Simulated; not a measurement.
# Cl10Pa2, revPBE +U: a self-consistent calculation at fixed positions

Program: an electronic-structure code (development build), plane waves with its own PAW datasets. The cell is strained, with displaced atoms. It was generated, and needn't be a real material.

## Input

Lengths are in Å, energies in eV and positions fractional. Keys for the starting density, mixing and convergence are left out.

```yaml
crystal:
  lattice:
    - [4.023496, 5.891414, 0.005597]
    - [3.888761, -5.796802, -0.01994]
    - [2.218471, 0.00822, -8.133057]
  atoms:
    - { symbol: Cl, position: [0.291274, 0.69452, 0.758846] }
    - { symbol: Cl, position: [0.71333, 0.314025, 0.245062] }
    - { symbol: Cl, position: [0.371175, 0.25911, 0.643474] }
    - { symbol: Cl, position: [0.745556, 0.625023, 0.826393] }
    - { symbol: Cl, position: [0.64567, 0.757789, 0.325137] }
    - { symbol: Cl, position: [0.280692, 0.368432, 0.158296] }
    - { symbol: Cl, position: [0.106368, 0.849365, 0.457975] }
    - { symbol: Cl, position: [0.153958, 0.897102, 0.053005] }
    - { symbol: Cl, position: [0.875107, 0.123515, 0.55386] }
    - { symbol: Cl, position: [0.837235, 0.120438, 0.924432] }
    - { symbol: Pa, position: [0.092511, 0.942818, 0.73658] }
    - { symbol: Pa, position: [0.932902, 0.089787, 0.241303] }
kpoints:
  mp_grid: { grid: [3, 3, 3], shift: [0.0, 0.0, 0.0] }
magnetization:
  spin_polarized: false
scf:
  occupations: { method: methfessel_paxton, width: 0.1019 }
  lower_state_search: "off"
hamiltonian:
  pseudopotentials: { kind: paw }
  xc: revpbe
  hubbard:
    projectors: all-electron-ortho-atomic
    sites: [{ species: Pa, l: f, u_eff: 3.29 }]
basis:
  ecutwfc: 420
```

## Result

- Free energy: -38161.1540 eV per cell, -3180.0962 eV per atom (its zero depends on the PAW datasets)
- Energy extrapolated to zero smearing: -38161.1540 eV per cell
- Valence electrons: 96
- k-points at the start of the run: 14
- Spin: not polarised

Electrons near each atom are the smooth valence density's integral over a sphere (radii in Å: Cl 1.28, Pa 1.40). The spheres may overlap, only waves up to 11 Å⁻¹ are summed, and the values aren't ionic charges.

| Atom | Electrons |
|---|---|
| Cl 1 | 6.22 |
| Cl 2 | 6.22 |
| Cl 3 | 6.38 |
| Cl 4 | 6.22 |
| Cl 5 | 6.30 |
| Cl 6 | 6.27 |
| Cl 7 | 6.30 |
| Cl 8 | 6.24 |
| Cl 9 | 6.27 |
| Cl 10 | 6.20 |
| Pa 11 | 9.72 |
| Pa 12 | 9.64 |

Eigenvalues of the Hubbard occupation matrices (for one spin):

- Pa 11 5f: 0.01 0.04 0.06 0.09 0.12 0.13 0.23
- Pa 12 5f: 0.01 0.04 0.06 0.09 0.12 0.12 0.22

Long-wave Fourier components of the smooth valence density, as its integral over the cell times exp(-iG·r), in electrons:

| h k l | d, Å | Re | Im |
|---|---|---|---|
| 0 0 1 | 8.129 | -0.58 | 0.97 |
| 1 0 0 | 6.458 | 20.8 | -0.02 |
| 0 1 0 | 6.319 | 21.6 | -1.57 |
| 1 -1 0 | 5.843 | 17.4 | -0.95 |
| 1 0 1 | 5.711 | 12.0 | 0.55 |
| 0 1 1 | 5.631 | -14.5 | 0.29 |
| 1 -1 -1 | 4.755 | -12.7 | 2.01 |
| 1 -1 1 | 4.734 | 9.40 | 0.17 |
| 1 0 -1 | 4.585 | -9.34 | -0.36 |
| 0 1 -1 | 4.526 | 6.41 | -1.66 |
| 0 0 2 | 4.064 | -17.5 | -2.57 |
| 1 1 1 | 3.869 | 0.19 | -0.57 |
| 1 0 2 | 3.846 | -12.9 | -1.99 |
| 0 1 2 | 3.826 | -9.48 | -1.31 |

This state isn't known to be the ground state.
